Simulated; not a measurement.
# Ag3Bi3Se6, r2SCAN: a self-consistent calculation at fixed positions

Program: an electronic-structure code (development build), plane waves with its own PAW datasets. The cell is a known structure type with other elements put in, at an estimated volume, with no exact symmetry. It was generated, and needn't be a real material.

## Input

Lengths are in Å, energies in eV and positions fractional. Keys for the starting density, mixing and convergence are left out.

```yaml
crystal:
  lattice:
    - [1.9750166, 3.5583255, 0.04310852]
    - [-2.16769404, 3.66956867, -0.06327827]
    - [0.49821349, -0.05453253, 20.6428835]
  atoms:
    - { symbol: Ag, position: [0.96016, 0.987629, 0.99922] }
    - { symbol: Ag, position: [0.345057, 0.299063, 0.667433] }
    - { symbol: Ag, position: [0.750419, 0.634566, 0.332163] }
    - { symbol: Bi, position: [0.03181, 0.008577, 0.501159] }
    - { symbol: Bi, position: [0.335121, 0.357763, 0.169178] }
    - { symbol: Bi, position: [0.656282, 0.664772, 0.83861] }
    - { symbol: Se, position: [0.980179, 0.004158, 0.257659] }
    - { symbol: Se, position: [0.976404, 0.016078, 0.749598] }
    - { symbol: Se, position: [0.350197, 0.30428, 0.920235] }
    - { symbol: Se, position: [0.677343, 0.637682, 0.071138] }
    - { symbol: Se, position: [0.312254, 0.342771, 0.402322] }
    - { symbol: Se, position: [0.617882, 0.686646, 0.595758] }
kpoints:
  mp_grid: { grid: [5, 5, 1], shift: [0.5, 0.5, 0.0] }
magnetization:
  spin_polarized: false
scf:
  occupations: { method: fermi_dirac }
  lower_state_search: "off"
hamiltonian:
  pseudopotentials: { kind: paw }
  xc: r2scan
basis:
  ecutwfc: 500
```

## Result

- Free energy: -92916.7508 eV per cell, -7743.0626 eV per atom (its zero depends on the PAW datasets)
- Energy extrapolated to zero smearing: -92916.7483 eV per cell
- Valence electrons: 198
- k-points at the start of the run: 13
- Spin: not polarised

Electrons near each atom are the smooth valence density's integral over a sphere (radii in Å: Ag 1.40, Bi 1.40, Se 1.40). The spheres may overlap, only waves up to 11 Å⁻¹ are summed, and the values aren't ionic charges.

| Atom | Electrons |
|---|---|
| Ag 1 | 17.91 |
| Ag 2 | 17.91 |
| Ag 3 | 18.02 |
| Bi 4 | 12.56 |
| Bi 5 | 12.58 |
| Bi 6 | 12.61 |
| Se 7 | 14.97 |
| Se 8 | 14.95 |
| Se 9 | 15.00 |
| Se 10 | 14.92 |
| Se 11 | 14.97 |
| Se 12 | 14.94 |

Long-wave Fourier components of the smooth valence density, as the integral over the cell of the density times exp(-iG·r), in electrons:

| h k l | d, Å | Re | Im |
|---|---|---|---|
| 0 0 1 | 20.623 | 1.79 | 0.44 |
| 0 0 2 | 10.312 | -2.03 | 3.09 |
| 0 0 3 | 6.874 | 27.6 | 2.80 |
| 0 0 4 | 5.156 | -2.31 | -2.90 |
| 0 0 5 | 4.125 | 2.49 | -1.88 |
| 0 1 0 | 3.673 | 0.06 | -4.31 |
| 0 1 -1 | 3.645 | -1.73 | -7.14 |
| 1 1 0 | 3.610 | -2.64 | 3.63 |
| 0 1 1 | 3.588 | 10.5 | 9.30 |
| 1 1 -1 | 3.558 | 8.28 | 3.88 |
| 1 1 1 | 3.554 | 8.28 | 7.33 |
| 0 1 -2 | 3.511 | -2.63 | 5.78 |
| 1 0 0 | 3.508 | 2.97 | 5.16 |
| 1 0 1 | 3.482 | 10.1 | -2.72 |

This state isn't known to be the ground state.
